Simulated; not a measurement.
# F10Pr4Mo2, a composed functional +U: a self-consistent calculation at fixed positions

Program: an electronic-structure code (development build), plane waves with its own PAW datasets. The cell is a known structure type with other elements put in, at an estimated volume. It was generated, and needn't be a real material.

## Input

Lengths are in Å, energies in eV and positions fractional. Keys for the starting density, mixing and convergence are left out.

```yaml
crystal:
  lattice:
    - [0.0, 6.025159, 0.0]
    - [7.430911, -3.01258, 0.0]
    - [3.134365, 0.0, -6.946383]
  atoms:
    - { symbol: F, position: [0.0982, 0.7058, 0.7858] }
    - { symbol: F, position: [0.3924, 0.2942, 0.2142] }
    - { symbol: F, position: [0.9018, 0.2942, 0.2142] }
    - { symbol: F, position: [0.6076, 0.7058, 0.7858] }
    - { symbol: F, position: [0.7007, 0.4014, 0.6925] }
    - { symbol: F, position: [0.2993, 0.5986, 0.3075] }
    - { symbol: Pr, position: [0.5132, 0.0264, 0.742] }
    - { symbol: Pr, position: [0.4868, 0.9736, 0.258] }
    - { symbol: Pr, position: [0.1374, 0.2748, 0.8834] }
    - { symbol: Pr, position: [0.8626, 0.7252, 0.1166] }
    - { symbol: F, position: [0.0848, 0.1696, 0.6015] }
    - { symbol: F, position: [0.9152, 0.8304, 0.3985] }
    - { symbol: F, position: [0.2541, 0.0, 0.0] }
    - { symbol: F, position: [0.7459, 0.0, 0.0] }
    - { symbol: Mo, position: [0.8324, 0.6648, 0.661] }
    - { symbol: Mo, position: [0.1676, 0.3352, 0.339] }
kpoints:
  mp_grid: { grid: [3, 3, 3], shift: [0.0, 0.0, 0.5] }
magnetization:
  spin_polarized: false
scf:
  occupations: { method: fermi_dirac }
hamiltonian:
  pseudopotentials: { kind: paw }
  xc: { exchange: { b88: 0.33, rpbe: 0.67 }, correlation: lyp }
  hubbard:
    projectors: all-electron-ortho-atomic
    sites: [{ species: Pr, l: f, u_eff: 6.01 }]
total_charge: 1
basis:
  ecutwfc: 420
```

## Result

- Free energy: -45815.2674 eV per cell, -2863.4542 eV per atom (its zero depends on the PAW datasets)
- Energy extrapolated to zero smearing: -45814.8512 eV per cell
- Valence electrons: 149
- k-points at the start of the run: 10
- Spin: not polarised

Electrons near each atom are the smooth valence density's integral over a sphere (radii in Å: F 0.96, Pr 1.40, Mo 1.40). The spheres may overlap, only waves up to 11 Å⁻¹ are summed, and the values aren't ionic charges.

| Atom | Electrons |
|---|---|
| F 1 | 6.77 |
| F 2 | 6.77 |
| F 3 | 6.77 |
| F 4 | 6.77 |
| F 5 | 6.76 |
| F 6 | 6.76 |
| Pr 7 | 10.30 |
| Pr 8 | 10.30 |
| Pr 9 | 10.34 |
| Pr 10 | 10.34 |
| F 11 | 6.77 |
| F 12 | 6.77 |
| F 13 | 6.77 |
| F 14 | 6.77 |
| Mo 15 | 13.63 |
| Mo 16 | 13.63 |

Eigenvalues of the Hubbard occupation matrices (for one spin):

- Pr 7 4f: 0.00 0.01 0.01 0.01 0.02 0.05 0.99
- Pr 8 4f: 0.00 0.01 0.01 0.01 0.02 0.05 0.99
- Pr 9 4f: 0.00 0.00 0.01 0.02 0.02 0.07 0.99
- Pr 10 4f: 0.00 0.00 0.01 0.02 0.02 0.07 0.99

Long-wave Fourier components of the smooth valence density, as its integral over the cell times exp(-iG·r), in electrons:

| h k l | d, Å | Re | Im |
|---|---|---|---|
| 0 0 1 | 6.946 | 5.49 | 0.00 |
| 0 1 0 | 6.773 | 6.75 | 0.00 |
| 0 1 1 | 6.320 | 2.12 | 0.00 |
| 1 -1 0 | 5.505 | 11.8 | 0.00 |
| 1 0 0 | 5.505 | 11.8 | 0.00 |
| 1 -1 -1 | 4.715 | -20.0 | 0.00 |
| 1 0 1 | 4.715 | -20.0 | 0.00 |
| 0 1 -1 | 4.082 | 23.7 | 0.00 |
| 1 0 -1 | 4.001 | 11.4 | 0.00 |
| 1 -1 1 | 4.001 | 11.4 | 0.00 |
| 0 1 2 | 3.787 | 20.7 | 0.00 |
| 1 -2 -1 | 3.751 | 13.3 | 0.00 |
| 1 1 1 | 3.751 | 13.3 | 0.00 |
| 0 2 1 | 3.703 | 27.9 | 0.00 |

This state isn't known to be the ground state.
